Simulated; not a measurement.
# O3PrSi, r2SCAN: a self-consistent calculation at fixed positions

Program: an electronic-structure code (development build), plane waves with its own PAW datasets. The cell is a known structure type with other elements put in, at an estimated volume. It was generated, and needn't be a real material.

## Input

Lengths are in Å, energies in eV and positions fractional. Keys for the starting density, mixing and convergence are left out.

```yaml
crystal:
  lattice:
    - [3.902639, 0.0, 0.0]
    - [0.0, 3.902639, 0.0]
    - [0.0, 0.0, 3.902639]
  atoms:
    - { symbol: O, position: [0.5, 0.5, 0.0] }
    - { symbol: O, position: [0.0, 0.5, 0.5] }
    - { symbol: O, position: [0.5, 0.0, 0.5] }
    - { symbol: Pr, position: [0.0, 0.0, 0.0] }
    - { symbol: Si, position: [0.5, 0.5, 0.5] }
kpoints:
  mp_grid: { grid: [5, 5, 5], shift: [0.0, 0.0, 0.0] }
magnetization:
  spin_polarized: false
scf:
  occupations: { method: fermi_dirac }
  lower_state_search: standard
hamiltonian:
  pseudopotentials: { kind: paw }
  xc: r2scan
basis:
  ecutwfc: 500
```

## Result

- Free energy: -9297.6025 eV per cell, -1859.5205 eV per atom (its zero depends on the PAW datasets)
- Energy extrapolated to zero smearing: -9297.4069 eV per cell
- Valence electrons: 35
- k-points at the start of the run: 63 (the crystal's symmetry wasn't imposed)
- Spin: not polarised

Electrons near each atom are the smooth valence density's integral over a sphere (radii in Å: O 0.95, Pr 1.40, Si 1.40). The spheres may overlap, only waves up to 11 Å⁻¹ are summed, and the values aren't ionic charges.

| Atom | Electrons |
|---|---|
| O 1 | 5.75 |
| O 2 | 5.75 |
| O 3 | 5.75 |
| Pr 4 | 10.39 |
| Si 5 | 4.29 |

Long-wave Fourier components of the smooth valence density, as its integral over the cell times exp(-iG·r), in electrons:

| h k l | d, Å | Re | Im |
|---|---|---|---|
| 0 0 1 | 3.903 | 0.88 | 0.00 |
| 0 1 0 | 3.903 | 0.88 | 0.00 |
| 1 0 0 | 3.903 | 0.88 | 0.00 |
| 0 1 1 | 2.760 | 1.44 | 0.00 |
| 0 1 -1 | 2.760 | 1.43 | 0.00 |
| 1 0 1 | 2.760 | 1.44 | 0.00 |
| 1 0 -1 | 2.760 | 1.43 | 0.00 |
| 1 1 0 | 2.760 | 1.44 | 0.00 |
| 1 -1 0 | 2.760 | 1.43 | 0.00 |
| 1 1 1 | 2.253 | 13.8 | 0.00 |
| 1 1 -1 | 2.253 | 13.8 | 0.00 |
| 1 -1 1 | 2.253 | 13.8 | 0.00 |
| 1 -1 -1 | 2.253 | 13.8 | 0.00 |
| 0 0 2 | 1.951 | 11.1 | 0.00 |

This state isn't known to be the ground state.
